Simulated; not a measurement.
# BePd, r2SCAN: a self-consistent calculation at fixed positions

Program: an electronic-structure code (development build), plane waves with its own PAW datasets. The cell is a slab in vacuum. It was generated, and needn't be a real material.

## Input

Lengths are in Å, energies in eV and positions fractional. Keys for the starting density, mixing and convergence are left out.

```yaml
crystal:
  lattice:
    - [2.730228, 0.0, 0.0]
    - [0.095256, 3.825687, 0.0]
    - [0.0, 0.0, 13.934596]
  atoms:
    - { symbol: Be, position: [0.033724, 0.791292, 0.063806] }
    - { symbol: Pd, position: [0.485527, 0.254455, 0.075253] }
kpoints:
  mp_grid: { grid: [7, 5, 1], shift: [0.5, 0.0, 0.0] }
magnetization:
  spin_polarized: false
scf:
  occupations: { method: fermi_dirac }
  lower_state_search: "off"
hamiltonian:
  pseudopotentials: { kind: paw }
  xc: r2scan
basis:
  ecutwfc: 500
```

## Result

- Free energy: -7077.8692 eV per cell, -3538.9346 eV per atom (its zero depends on the PAW datasets)
- Energy extrapolated to zero smearing: -7077.8621 eV per cell
- Valence electrons: 20
- k-points at the start of the run: 18
- Spin: not polarised

Electrons near each atom are the smooth valence density's integral over a sphere (radii in Å: Be 1.31, Pd 1.40). The spheres may overlap, only waves up to 11 Å⁻¹ are summed, and the values aren't ionic charges.

| Atom | Electrons |
|---|---|
| Be 1 | 1.81 |
| Pd 2 | 17.36 |

Long-wave Fourier components of the smooth valence density, as its integral over the cell times exp(-iG·r), in electrons:

| h k l | d, Å | Re | Im |
|---|---|---|---|
| 0 0 1 | 13.935 | 17.4 | -8.74 |
| 0 0 2 | 6.967 | 10.7 | -14.5 |
| 0 0 3 | 4.645 | 2.67 | -15.7 |
| 0 1 0 | 3.826 | -0.12 | -12.9 |
| 0 1 1 | 3.689 | -5.91 | -11.2 |
| 0 1 -1 | 3.689 | 5.70 | -11.4 |
| 0 0 4 | 3.484 | -4.09 | -13.1 |
| 0 1 2 | 3.353 | -9.86 | -6.90 |
| 0 1 -2 | 3.353 | 9.73 | -7.14 |
| 0 1 3 | 2.953 | -10.9 | -1.48 |
| 0 1 -3 | 2.953 | 10.9 | -1.78 |
| 0 0 5 | 2.787 | -8.01 | -8.14 |
| 1 0 0 | 2.729 | -10.4 | -1.07 |
| 1 0 1 | 2.679 | -9.61 | 3.74 |

This state isn't known to be the ground state.
